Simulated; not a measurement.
# S2CuSc, PBE: a self-consistent calculation at fixed positions

Program: an electronic-structure code (development build), plane waves with its own PAW datasets. The cell is strained, with displaced atoms. It was generated, and needn't be a real material.

## Input

Lengths are in Å, energies in eV and positions fractional. Keys for the starting density, mixing and convergence are left out.

```yaml
crystal:
  lattice:
    - [1.847871, 3.173599, 0.000869]
    - [-1.849951, 3.1748, -0.001586]
    - [0.004009, -0.000676, 6.037927]
  atoms:
    - { symbol: S, position: [0.282569, 0.361615, 0.776416] }
    - { symbol: S, position: [0.742822, 0.63349, 0.246878] }
    - { symbol: Cu, position: [0.329477, 0.330728, 0.383316] }
    - { symbol: Sc, position: [0.02152, 0.031146, 0.973602] }
kpoints:
  mp_grid: { grid: [6, 6, 3], shift: [0.5, 0.5, 0.0] }
magnetization:
  spin_polarized: false
scf:
  occupations: { method: gaussian, width: 0.075 }
  lower_state_search: "off"
hamiltonian:
  pseudopotentials: { kind: paw }
  xc: pbe
basis:
  ecutwfc: 420
```

## Result

- Free energy: -10569.5451 eV per cell, -2642.3863 eV per atom (its zero depends on the PAW datasets)
- Energy extrapolated to zero smearing: -10569.5451 eV per cell
- Valence electrons: 42
- k-points at the start of the run: 54
- Spin: not polarised

Electrons near each atom are the smooth valence density's integral over a sphere (radii in Å: S 1.32, Cu 1.40, Sc 1.40). The spheres may overlap, only waves up to 11 Å⁻¹ are summed, and the values aren't ionic charges.

| Atom | Electrons |
|---|---|
| S 1 | 5.58 |
| S 2 | 5.68 |
| Cu 3 | 18.88 |
| Sc 4 | 9.82 |

Long-wave Fourier components of the smooth valence density, as the integral over the cell of the density times exp(-iG·r), in electrons:

| h k l | d, Å | Re | Im |
|---|---|---|---|
| 0 0 1 | 6.038 | -3.05 | -10.3 |
| 0 1 0 | 3.196 | -4.67 | -14.4 |
| 1 0 0 | 3.194 | -1.27 | -14.0 |
| 1 1 0 | 3.174 | -5.68 | 10.7 |
| 0 0 2 | 3.019 | 2.31 | 17.4 |
| 0 1 -1 | 2.826 | 15.1 | 2.05 |
| 1 0 1 | 2.825 | 7.31 | 13.2 |
| 0 1 1 | 2.823 | 6.02 | 13.4 |
| 1 0 -1 | 2.822 | 14.3 | 2.96 |
| 1 1 -1 | 2.810 | 5.97 | -16.7 |
| 1 1 1 | 2.809 | 15.7 | -4.26 |
| 0 1 -2 | 2.196 | -6.11 | 2.71 |
| 1 0 2 | 2.195 | 15.5 | -6.10 |
| 0 1 2 | 2.193 | 16.5 | -6.58 |

This state isn't known to be the ground state.
